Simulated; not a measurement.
# Y2Al2Cl6, a composed functional: a self-consistent calculation at fixed positions

Program: an electronic-structure code (development build), plane waves with its own PAW datasets. The cell is a known structure type with other elements put in, at an estimated volume. It was generated, and needn't be a real material.

## Input

Lengths are in Å, energies in eV and positions fractional. Keys for the starting density, mixing and convergence are left out.

```yaml
crystal:
  lattice:
    - [2.294187, 3.973644, 0.0]
    - [-2.294187, 3.973644, 0.0]
    - [0.0, 0.0, 13.116763]
  atoms:
    - { symbol: "Y", position: [0.0, 0.0, 0.0] }
    - { symbol: "Y", position: [0.0, 0.0, 0.5] }
    - { symbol: Al, position: [0.3333, 0.3334, 0.25] }
    - { symbol: Al, position: [0.6666, 0.6667, 0.75] }
    - { symbol: Cl, position: [0.0, 0.0, 0.25] }
    - { symbol: Cl, position: [0.0, 0.0, 0.75] }
    - { symbol: Cl, position: [0.3333, 0.3334, 0.077] }
    - { symbol: Cl, position: [0.6666, 0.6667, 0.577] }
    - { symbol: Cl, position: [0.3333, 0.3334, 0.423] }
    - { symbol: Cl, position: [0.6667, 0.6667, 0.923] }
kpoints:
  mp_grid: { grid: [3, 3, 1], shift: [0, 0, 0] }
magnetization:
  spin_polarized: false
scf:
  occupations: { method: fermi_dirac }
hamiltonian:
  pseudopotentials: { kind: paw }
  xc:
    exchange: pbe
    correlation: pbe
    exx: { coeff: 0.14, omega: 0.114 }
basis:
  ecutwfc: 420
```

## Result

The hybrid ran on the mesh above. Its free energy and density were then corrected to a 5×5×2 mesh, by adding the change that a PBE run showed between the two meshes.

- Free energy: -15262.1939 eV per cell, -1526.2194 eV per atom (its zero depends on the PAW datasets)
- Valence electrons: 70
- k-points at the start of the run: 5
- Spin: not polarised

Electrons near each atom are the smooth valence density's integral over a sphere (radii in Å: Y 1.40, Al 1.40, Cl 1.28). The spheres may overlap, only waves up to 11 Å⁻¹ are summed, and the values aren't ionic charges.

| Atom | Electrons |
|---|---|
| Y 1 | 8.82 |
| Y 2 | 8.82 |
| Al 3 | 2.16 |
| Al 4 | 2.16 |
| Cl 5 | 6.22 |
| Cl 6 | 6.22 |
| Cl 7 | 6.36 |
| Cl 8 | 6.36 |
| Cl 9 | 6.36 |
| Cl 10 | 6.36 |

Long-wave Fourier components of the smooth valence density, as its integral over the cell times exp(-iG·r), in electrons:

| h k l | d, Å | Re | Im |
|---|---|---|---|
| 0 0 2 | 6.558 | 15.3 | 0.00 |
| 0 1 0 | 3.974 | 12.4 | 0.00 |
| 1 0 0 | 3.974 | 12.4 | 0.00 |
| 1 1 0 | 3.974 | 12.4 | 0.00 |
| 0 1 1 | 3.803 | -9.01 | 0.00 |
| 0 1 -1 | 3.803 | 9.01 | 0.00 |
| 1 0 1 | 3.803 | -9.01 | 0.00 |
| 1 0 -1 | 3.803 | 9.01 | 0.00 |
| 1 1 1 | 3.803 | 9.01 | 0.00 |
| 1 1 -1 | 3.803 | -9.01 | 0.00 |
| 0 1 2 | 3.398 | -0.14 | 0.00 |
| 0 1 -2 | 3.398 | -0.14 | 0.00 |
| 1 0 2 | 3.398 | -0.14 | 0.00 |
| 1 0 -2 | 3.398 | -0.14 | 0.00 |

This state isn't known to be the ground state.
